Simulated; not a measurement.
# Ca3Be2B8, r2SCAN: a self-consistent calculation at fixed positions

Program: an electronic-structure code (development build), plane waves with its own PAW datasets. The cell is a known structure type with other elements put in, at an estimated volume. It was generated, and needn't be a real material.

## Input

Lengths are in Å, energies in eV and positions fractional. Keys for the starting density, mixing and convergence are left out.

```yaml
crystal:
  lattice:
    - [0.0, 5.232263, 0.0]
    - [4.657286, -2.616131, 0.0]
    - [-1.570865, 2.616131, -6.070801]
  atoms:
    - { symbol: Ca, position: [0.0, 0.0, 0.0] }
    - { symbol: Ca, position: [0.7997, 0.1992, 0.5998] }
    - { symbol: Ca, position: [0.2003, 0.8008, 0.4002] }
    - { symbol: Be, position: [0.5926, 0.4032, 0.218] }
    - { symbol: Be, position: [0.4074, 0.5968, 0.782] }
    - { symbol: B, position: [0.734, 0.761, 0.293] }
    - { symbol: B, position: [0.266, 0.239, 0.707] }
    - { symbol: B, position: [0.674, 0.306, 0.958] }
    - { symbol: B, position: [0.326, 0.694, 0.042] }
    - { symbol: B, position: [0.7867, 0.7296, 0.6942] }
    - { symbol: B, position: [0.7513, 0.2704, 0.3058] }
    - { symbol: B, position: [0.2133, 0.2704, 0.3058] }
    - { symbol: B, position: [0.2487, 0.7296, 0.6942] }
kpoints:
  mp_grid: { grid: [4, 4, 3], shift: [0.5, 0.5, 0.0] }
magnetization:
  spin_polarized: false
scf:
  occupations: { method: fermi_dirac, width: 0.0401 }
  lower_state_search: "off"
hamiltonian:
  pseudopotentials: { kind: paw }
  xc: r2scan
basis:
  ecutwfc: 500
```

## Result

- Free energy: -6879.2688 eV per cell, -529.1745 eV per atom (its zero depends on the PAW datasets)
- Energy extrapolated to zero smearing: -6879.2609 eV per cell
- Valence electrons: 58
- k-points at the start of the run: 24
- Spin: not polarised

Electrons near each atom are the smooth valence density's integral over a sphere (radii in Å: Ca 1.40, Be 1.31, B 1.15). The spheres may overlap, only waves up to 11 Å⁻¹ are summed, and the values aren't ionic charges.

| Atom | Electrons |
|---|---|
| Ca 1 | 8.97 |
| Ca 2 | 9.11 |
| Ca 3 | 9.11 |
| Be 4 | 3.75 |
| Be 5 | 3.75 |
| B 6 | 2.59 |
| B 7 | 2.59 |
| B 8 | 2.52 |
| B 9 | 2.52 |
| B 10 | 2.59 |
| B 11 | 2.60 |
| B 12 | 2.59 |
| B 13 | 2.60 |

Long-wave Fourier components of the smooth valence density, as its integral over the cell times exp(-iG·r), in electrons:

| h k l | d, Å | Re | Im |
|---|---|---|---|
| 0 0 1 | 6.071 | -4.67 | 0.00 |
| 0 1 0 | 4.509 | 7.81 | 0.00 |
| 1 0 0 | 4.427 | 8.48 | 0.00 |
| 1 -1 1 | 4.427 | 8.48 | 0.00 |
| 0 1 -1 | 4.152 | -2.00 | 0.00 |
| 1 0 1 | 4.076 | -2.51 | 0.00 |
| 1 -1 0 | 4.076 | -2.54 | 0.00 |
| 0 1 1 | 3.251 | 5.61 | 0.00 |
| 1 -1 2 | 3.225 | 4.75 | 0.00 |
| 1 0 -1 | 3.225 | 4.73 | 0.00 |
| 0 0 2 | 3.035 | 3.58 | 0.00 |
| 0 1 -2 | 2.873 | 14.2 | 0.00 |
| 1 0 2 | 2.844 | 14.0 | 0.00 |
| 1 -1 -1 | 2.844 | 14.0 | 0.00 |

This state isn't known to be the ground state.
